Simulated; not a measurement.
# S4Tl3Ta, PBE: a self-consistent calculation at fixed positions

Program: an electronic-structure code (development build), plane waves with its own PAW datasets. The cell matches entry 2310548 of the Crystallography Open Database, at 0.993 times its volume per atom.

## Input

Lengths are in Å, energies in eV and positions fractional. Keys for the starting density, mixing and convergence are left out.

```yaml
crystal:
  lattice:
    - [-3.825518, 3.825518, 3.825518]
    - [3.825518, -3.825518, 3.825518]
    - [3.825518, 3.825518, -3.825518]
  atoms:
    - { symbol: S, position: [0.36, 0.36, 0.36] }
    - { symbol: S, position: [0.64, 0.0, 0.0] }
    - { symbol: S, position: [0.0, 0.0, 0.64] }
    - { symbol: S, position: [0.0, 0.64, 0.0] }
    - { symbol: Tl, position: [0.0, 0.5, 0.5] }
    - { symbol: Tl, position: [0.5, 0.0, 0.5] }
    - { symbol: Tl, position: [0.5, 0.5, 0.0] }
    - { symbol: Ta, position: [0.0, 0.0, 0.0] }
kpoints:
  mp_grid: { grid: [4, 4, 4], shift: [0.0, 0.0, 0.0] }
magnetization:
  spin_polarized: false
scf:
  occupations: { method: fermi_dirac }
  lower_state_search: "off"
hamiltonian:
  pseudopotentials: { kind: paw }
  xc: pbe
basis:
  ecutwfc: 420
```

## Result

- Free energy: -47878.0767 eV per cell, -5984.7596 eV per atom (its zero depends on the PAW datasets)
- Energy extrapolated to zero smearing: -47878.0767 eV per cell
- Valence electrons: 76
- k-points at the start of the run: 8
- Spin: not polarised

Electrons near each atom are the smooth valence density's integral over a sphere (radii in Å: S 1.32, Tl 1.40, Ta 1.40). The spheres may overlap, only waves up to 11 Å⁻¹ are summed, and the values aren't ionic charges.

| Atom | Electrons |
|---|---|
| S 1 | 5.27 |
| S 2 | 5.27 |
| S 3 | 5.27 |
| S 4 | 5.27 |
| Tl 5 | 11.16 |
| Tl 6 | 11.16 |
| Tl 7 | 11.16 |
| Ta 8 | 11.15 |

Long-wave Fourier components of the smooth valence density, as its integral over the cell times exp(-iG·r), in electrons:

| h k l | d, Å | Re | Im |
|---|---|---|---|
| 0 0 1 | 5.410 | 3.20 | 0.00 |
| 0 1 0 | 5.410 | 3.20 | 0.00 |
| 0 1 -1 | 5.410 | 3.20 | 0.00 |
| 1 0 0 | 5.410 | 3.20 | 0.00 |
| 1 0 -1 | 5.410 | 3.20 | 0.00 |
| 1 -1 0 | 5.410 | 3.20 | 0.00 |
| 1 -1 -1 | 3.825 | 24.5 | 0.00 |
| 1 1 -1 | 3.825 | 24.5 | 0.00 |
| 1 -1 1 | 3.825 | 24.5 | 0.00 |
| 2 0 -1 | 3.123 | -1.82 | -7.19 |
| 0 1 1 | 3.123 | -1.82 | 7.19 |
| 0 1 -2 | 3.123 | -1.82 | 7.19 |
| 0 2 -1 | 3.123 | -1.82 | -7.19 |
| 1 0 1 | 3.123 | -1.82 | 7.19 |

This state isn't known to be the ground state.
